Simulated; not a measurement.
# S4Al2Cu2, HSE06: a self-consistent calculation at fixed positions

Program: an electronic-structure code (development build), plane waves with its own PAW datasets. The cell matches entry 1542201 of the Crystallography Open Database, at 0.979 times its volume per atom.

## Input

Lengths are in Å, energies in eV and positions fractional. Keys for the starting density, mixing and convergence are left out.

```yaml
crystal:
  lattice:
    - [0.0, 5.274165, 0.0]
    - [5.274165, 0.0, 0.0]
    - [2.637082, 2.637082, -5.172891]
  atoms:
    - { symbol: S, position: [0.375, 0.395, 0.75] }
    - { symbol: S, position: [0.605, 0.125, 0.25] }
    - { symbol: S, position: [0.875, 0.855, 0.75] }
    - { symbol: S, position: [0.145, 0.625, 0.25] }
    - { symbol: Al, position: [0.5, 0.5, 0.0] }
    - { symbol: Al, position: [0.25, 0.75, 0.5] }
    - { symbol: Cu, position: [0.0, 0.0, 0.0] }
    - { symbol: Cu, position: [0.75, 0.25, 0.5] }
kpoints:
  mp_grid: { grid: [2, 2, 2], shift: [0, 0, 0] }
magnetization:
  spin_polarized: false
scf:
  occupations: { method: fermi_dirac }
hamiltonian:
  pseudopotentials: { kind: paw }
  xc: hse06
basis:
  ecutwfc: 420
```

## Result

The hybrid ran on the mesh above. Its free energy and density were then corrected to a 4×4×4 mesh, by adding the change that a PBE run showed between the two meshes.

- Free energy: -17941.8959 eV per cell, -2242.7370 eV per atom (its zero depends on the PAW datasets)
- Valence electrons: 68
- k-points at the start of the run: 4
- Spin: not polarised

Electrons near each atom are the smooth valence density's integral over a sphere (radii in Å: S 1.32, Al 1.40, Cu 1.40). The spheres may overlap, only waves up to 11 Å⁻¹ are summed, and the values aren't ionic charges.

| Atom | Electrons |
|---|---|
| S 1 | 5.62 |
| S 2 | 5.62 |
| S 3 | 5.62 |
| S 4 | 5.62 |
| Al 5 | 2.76 |
| Al 6 | 2.76 |
| Cu 7 | 18.72 |
| Cu 8 | 18.72 |

Long-wave Fourier components of the smooth valence density, as its integral over the cell times exp(-iG·r), in electrons:

| h k l | d, Å | Re | Im |
|---|---|---|---|
| 0 1 0 | 4.699 | 14.7 | -14.7 |
| 0 1 1 | 4.699 | 14.7 | 14.7 |
| 1 0 0 | 4.699 | 14.7 | 14.7 |
| 1 0 1 | 4.699 | 14.7 | -14.7 |
| 1 1 2 | 3.025 | 30.3 | -10.8 |
| 1 1 0 | 3.025 | 30.3 | 10.8 |
| 1 -1 1 | 3.025 | 30.3 | 10.8 |
| 1 -1 -1 | 3.025 | 30.3 | -10.8 |
| 0 1 2 | 2.886 | 14.5 | -14.5 |
| 0 1 -1 | 2.886 | 14.5 | 14.5 |
| 1 0 2 | 2.886 | 14.5 | 14.5 |
| 1 0 -1 | 2.886 | 14.5 | -14.5 |
| 0 2 1 | 2.637 | 19.9 | 0.00 |
| 2 0 1 | 2.637 | 19.9 | 0.00 |

This state isn't known to be the ground state.
